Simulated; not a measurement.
# TeCs2Br6, PBE: a self-consistent calculation at fixed positions

Program: an electronic-structure code (development build), plane waves with its own PAW datasets. The cell is a slab in vacuum. It was generated, and needn't be a real material.

## Input

Lengths are in Å, energies in eV and positions fractional. Keys for the starting density, mixing and convergence are left out.

```yaml
crystal:
  lattice:
    - [13.157068, 0.0, 0.0]
    - [2.272565, 7.240376, 0.0]
    - [0.0, 0.0, 12.62373]
  atoms:
    - { symbol: Te, position: [0.228831, 0.135152, 0.127227] }
    - { symbol: Cs, position: [0.582973, 0.94892, 0.192791] }
    - { symbol: Cs, position: [0.870988, 0.319537, 0.072978] }
    - { symbol: Br, position: [0.352134, 0.345425, 0.053052] }
    - { symbol: Br, position: [0.870403, 0.799128, 0.07958] }
    - { symbol: Br, position: [0.088658, 0.963076, 0.209817] }
    - { symbol: Br, position: [0.600799, 0.450452, 0.194587] }
    - { symbol: Br, position: [0.341617, 0.844923, 0.071116] }
    - { symbol: Br, position: [0.098436, 0.413756, 0.19029] }
kpoints:
  mp_grid: { grid: [2, 3, 1], shift: [0.0, 0.5, 0.0] }
magnetization:
  spin_polarized: false
scf:
  occupations: { method: fermi_dirac }
  lower_state_search: "off"
hamiltonian:
  pseudopotentials: { kind: paw }
  xc: pbe
basis:
  ecutwfc: 420
```

## Result

- Free energy: -35026.6817 eV per cell, -3891.8535 eV per atom (its zero depends on the PAW datasets)
- Energy extrapolated to zero smearing: -35026.5447 eV per cell
- Valence electrons: 76
- k-points at the start of the run: 4
- Spin: not polarised

Electrons near each atom are the smooth valence density's integral over a sphere (radii in Å: Te 1.40, Cs 1.40, Br 1.40). The spheres may overlap, only waves up to 11 Å⁻¹ are summed, and the values aren't ionic charges.

| Atom | Electrons |
|---|---|
| Te 1 | 14.05 |
| Cs 2 | 6.67 |
| Cs 3 | 6.67 |
| Br 4 | 5.97 |
| Br 5 | 5.97 |
| Br 6 | 5.97 |
| Br 7 | 5.99 |
| Br 8 | 6.15 |
| Br 9 | 6.12 |

Long-wave Fourier components of the smooth valence density, as the integral over the cell of the density times exp(-iG·r), in electrons:

| h k l | d, Å | Re | Im |
|---|---|---|---|
| 0 0 1 | 12.624 | 45.7 | -49.8 |
| 1 0 0 | 12.553 | 3.28 | -14.6 |
| 1 0 1 | 8.901 | -6.88 | -12.4 |
| 1 0 -1 | 8.901 | 11.5 | -8.07 |
| 1 1 0 | 7.287 | -10.5 | -13.5 |
| 0 1 0 | 7.240 | 9.57 | -12.4 |
| 0 0 2 | 6.312 | -3.84 | -47.0 |
| 1 1 1 | 6.311 | -17.7 | -1.07 |
| 1 1 -1 | 6.311 | 2.55 | -15.1 |
| 0 1 1 | 6.281 | -2.98 | -16.1 |
| 0 1 -1 | 6.281 | 13.2 | -0.64 |
| 2 0 0 | 6.277 | -8.25 | -2.29 |
| 2 1 0 | 5.654 | -10.1 | 5.36 |
| 1 0 2 | 5.639 | -11.2 | -3.91 |

This state isn't known to be the ground state.
